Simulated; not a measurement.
# Ba2CaTeO6, Hartree-Fock: a self-consistent calculation at fixed positions

Program: an electronic-structure code (development build), plane waves with its own PAW datasets. The cell is a known structure type with other elements put in, at an estimated volume. It was generated, and needn't be a real material.

## Input

Lengths are in Å, energies in eV and positions fractional. Keys for the starting density, mixing and convergence are left out.

```yaml
crystal:
  lattice:
    - [0.0, 4.34698, 4.34698]
    - [4.34698, 0.0, 4.34698]
    - [4.34698, 4.34698, 0.0]
  atoms:
    - { symbol: Ba, position: [0.25, 0.25, 0.25] }
    - { symbol: Ba, position: [0.75, 0.75, 0.75] }
    - { symbol: Ca, position: [0.5, 0.5, 0.5] }
    - { symbol: Te, position: [0.0, 0.0, 0.0] }
    - { symbol: O, position: [0.767, 0.233, 0.233] }
    - { symbol: O, position: [0.233, 0.767, 0.233] }
    - { symbol: O, position: [0.233, 0.767, 0.767] }
    - { symbol: O, position: [0.767, 0.233, 0.767] }
    - { symbol: O, position: [0.233, 0.233, 0.767] }
    - { symbol: O, position: [0.767, 0.767, 0.233] }
kpoints:
  mp_grid: { grid: [2, 2, 2], shift: [0, 0, 0] }
magnetization:
  spin_polarized: false
scf:
  occupations: { method: fermi_dirac }
hamiltonian:
  pseudopotentials: { kind: paw }
  xc: hf
basis:
  ecutwfc: 420
```

## Result

The hybrid ran on the mesh above. Its free energy and density were then corrected to a 4×4×4 mesh, by adding the change that a PBE run showed between the two meshes.

- Free energy: -23846.1628 eV per cell, -2384.6163 eV per atom (its zero depends on the PAW datasets)
- Valence electrons: 82
- k-points at the start of the run: 3
- Spin: not polarised

Electrons near each atom are the smooth valence density's integral over a sphere (radii in Å: Ba 1.40, Ca 1.40, Te 1.40, O 0.95). The spheres may overlap, only waves up to 11 Å⁻¹ are summed, and the values aren't ionic charges.

| Atom | Electrons |
|---|---|
| Ba 1 | 7.24 |
| Ba 2 | 7.24 |
| Ca 3 | 8.52 |
| Te 4 | 14.41 |
| O 5 | 5.78 |
| O 6 | 5.78 |
| O 7 | 5.78 |
| O 8 | 5.78 |
| O 9 | 5.78 |
| O 10 | 5.78 |

Long-wave Fourier components of the smooth valence density, as its integral over the cell times exp(-iG·r), in electrons:

| h k l | d, Å | Re | Im |
|---|---|---|---|
| 0 0 1 | 5.019 | 8.28 | 0.00 |
| 0 1 0 | 5.019 | 8.28 | 0.00 |
| 1 0 0 | 5.019 | 8.28 | 0.00 |
| 1 1 1 | 5.019 | 8.28 | 0.00 |
| 0 1 1 | 4.347 | 18.6 | 0.00 |
| 1 0 1 | 4.347 | 18.6 | 0.00 |
| 1 1 0 | 4.347 | 18.6 | 0.00 |
| 0 1 -1 | 3.074 | 12.9 | 0.00 |
| 1 0 -1 | 3.074 | 12.9 | 0.00 |
| 1 1 2 | 3.074 | 12.9 | 0.00 |
| 1 2 1 | 3.074 | 12.9 | 0.00 |
| 1 -1 0 | 3.074 | 12.9 | 0.00 |
| 2 1 1 | 3.074 | 12.9 | 0.00 |
| 0 1 2 | 2.621 | 2.19 | 0.00 |

This state isn't known to be the ground state.
